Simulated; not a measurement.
# PuB, PBE: a self-consistent calculation at fixed positions

Program: an electronic-structure code (development build), plane waves with its own PAW datasets. The cell matches entry 1511305 of the Crystallography Open Database, at 1.004 times its volume per atom.

## Input

Lengths are in Å, energies in eV and positions fractional. Keys for the starting density, mixing and convergence are left out.

```yaml
crystal:
  lattice:
    - [0.0, 2.456057, 2.456057]
    - [2.456057, 0.0, 2.456057]
    - [2.456057, 2.456057, 0.0]
  atoms:
    - { symbol: Pu, position: [0.5, 0.5, 0.5] }
    - { symbol: B, position: [0.0, 0.0, 0.0] }
kpoints:
  mp_grid: { grid: [6, 6, 6], shift: [0.0, 0.0, 0.0] }
magnetization:
  spin_polarized: false
scf:
  occupations: { method: fermi_dirac }
  lower_state_search: "off"
hamiltonian:
  pseudopotentials: { kind: paw }
  xc: pbe
basis:
  ecutwfc: 420
```

## Result

- Free energy: -15225.6782 eV per cell, -7612.8391 eV per atom (its zero depends on the PAW datasets)
- Energy extrapolated to zero smearing: -15225.5290 eV per cell
- Valence electrons: 19
- k-points at the start of the run: 16
- Spin: not polarised

Electrons near each atom are the smooth valence density's integral over a sphere (radii in Å: Pu 1.40, B 1.15). The spheres may overlap, only waves up to 11 Å⁻¹ are summed, and the values aren't ionic charges.

| Atom | Electrons |
|---|---|
| Pu 1 | 13.52 |
| B 2 | 3.01 |

Long-wave Fourier components of the smooth valence density, as the integral over the cell of the density times exp(-iG·r), in electrons:

| h k l | d, Å | Re | Im |
|---|---|---|---|
| 0 0 1 | 2.836 | -5.44 | 0.00 |
| 0 1 0 | 2.836 | -5.44 | 0.00 |
| 1 0 0 | 2.836 | -5.44 | 0.00 |
| 1 1 1 | 2.836 | -5.44 | 0.00 |
| 0 1 1 | 2.456 | 6.25 | 0.00 |
| 1 0 1 | 2.456 | 6.25 | 0.00 |
| 1 1 0 | 2.456 | 6.25 | 0.00 |
| 0 1 -1 | 1.737 | 2.34 | 0.00 |
| 1 0 -1 | 1.737 | 2.34 | 0.00 |
| 1 1 2 | 1.737 | 2.34 | 0.00 |
| 1 2 1 | 1.737 | 2.34 | 0.00 |
| 1 -1 0 | 1.737 | 2.34 | 0.00 |
| 2 1 1 | 1.737 | 2.34 | 0.00 |
| 0 1 2 | 1.481 | -0.95 | 0.00 |

This state isn't known to be the ground state.
